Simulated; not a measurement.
# I6Tl2Pb2, a composed functional: a self-consistent calculation at fixed positions

Program: an electronic-structure code (development build), plane waves with its own PAW datasets. The cell is strained, with displaced atoms. It was generated, and needn't be a real material.

## Input

Lengths are in Å, energies in eV and positions fractional. Keys for the starting density, mixing and convergence are left out.

```yaml
crystal:
  lattice:
    - [4.439435, 0.001879, -0.039333]
    - [2.216694, -7.135987, 0.011743]
    - [0.100838, 0.05004, -11.560502]
  atoms:
    - { symbol: I, position: [0.933069, 0.222783, 0.761603] }
    - { symbol: I, position: [0.122917, 0.879805, 0.22637] }
    - { symbol: Tl, position: [0.248177, 0.500799, 0.754622] }
    - { symbol: Tl, position: [0.70773, 0.491291, 0.258259] }
    - { symbol: I, position: [0.552568, 0.770249, 0.947505] }
    - { symbol: I, position: [0.356192, 0.266284, 0.42176] }
    - { symbol: I, position: [0.364001, 0.290564, 0.058512] }
    - { symbol: I, position: [0.650642, 0.657633, 0.560691] }
    - { symbol: Pb, position: [0.966668, 0.013011, 0.992299] }
    - { symbol: Pb, position: [0.054089, 0.971636, 0.486061] }
kpoints:
  mp_grid: { grid: [4, 3, 2], shift: [0.0, 0.0, 0.5] }
magnetization:
  spin_polarized: false
scf:
  occupations: { method: gaussian, width: 0.015 }
  lower_state_search: "off"
hamiltonian:
  pseudopotentials: { kind: paw }
  xc: { exchange: r2scan, correlation: pbe }
basis:
  ecutwfc: 500
```

## Result

- Free energy: -91922.6417 eV per cell, -9192.2642 eV per atom (its zero depends on the PAW datasets)
- Energy extrapolated to zero smearing: -91922.6417 eV per cell
- Valence electrons: 156
- k-points at the start of the run: 12
- Spin: not polarised

Electrons near each atom are the smooth valence density's integral over a sphere (radii in Å: I 1.40, Tl 1.40, Pb 1.40). The spheres may overlap, only waves up to 11 Å⁻¹ are summed, and the values aren't ionic charges.

| Atom | Electrons |
|---|---|
| I 1 | 15.18 |
| I 2 | 15.16 |
| Tl 3 | 11.25 |
| Tl 4 | 11.15 |
| I 5 | 15.21 |
| I 6 | 15.14 |
| I 7 | 15.16 |
| I 8 | 15.12 |
| Pb 9 | 12.03 |
| Pb 10 | 11.82 |

Long-wave Fourier components of the smooth valence density, as the integral over the cell of the density times exp(-iG·r), in electrons:

| h k l | d, Å | Re | Im |
|---|---|---|---|
| 0 0 1 | 11.559 | 4.55 | -2.56 |
| 0 1 0 | 7.137 | 3.24 | -6.07 |
| 0 1 -1 | 6.096 | 6.71 | 8.43 |
| 0 1 1 | 6.049 | 12.0 | -9.51 |
| 0 0 2 | 5.779 | 13.8 | 3.83 |
| 0 1 -2 | 4.511 | 13.8 | 1.31 |
| 0 1 2 | 4.472 | 26.3 | 12.9 |
| 1 0 0 | 4.240 | 1.27 | -10.4 |
| 1 1 0 | 4.238 | 15.3 | -14.7 |
| 1 0 1 | 4.005 | -12.3 | 2.39 |
| 1 1 1 | 3.997 | 11.0 | -0.39 |
| 1 1 -1 | 3.961 | -5.88 | 9.89 |
| 1 0 -1 | 3.956 | 7.08 | -6.84 |
| 0 0 3 | 3.853 | -1.10 | -3.75 |

This state isn't known to be the ground state.
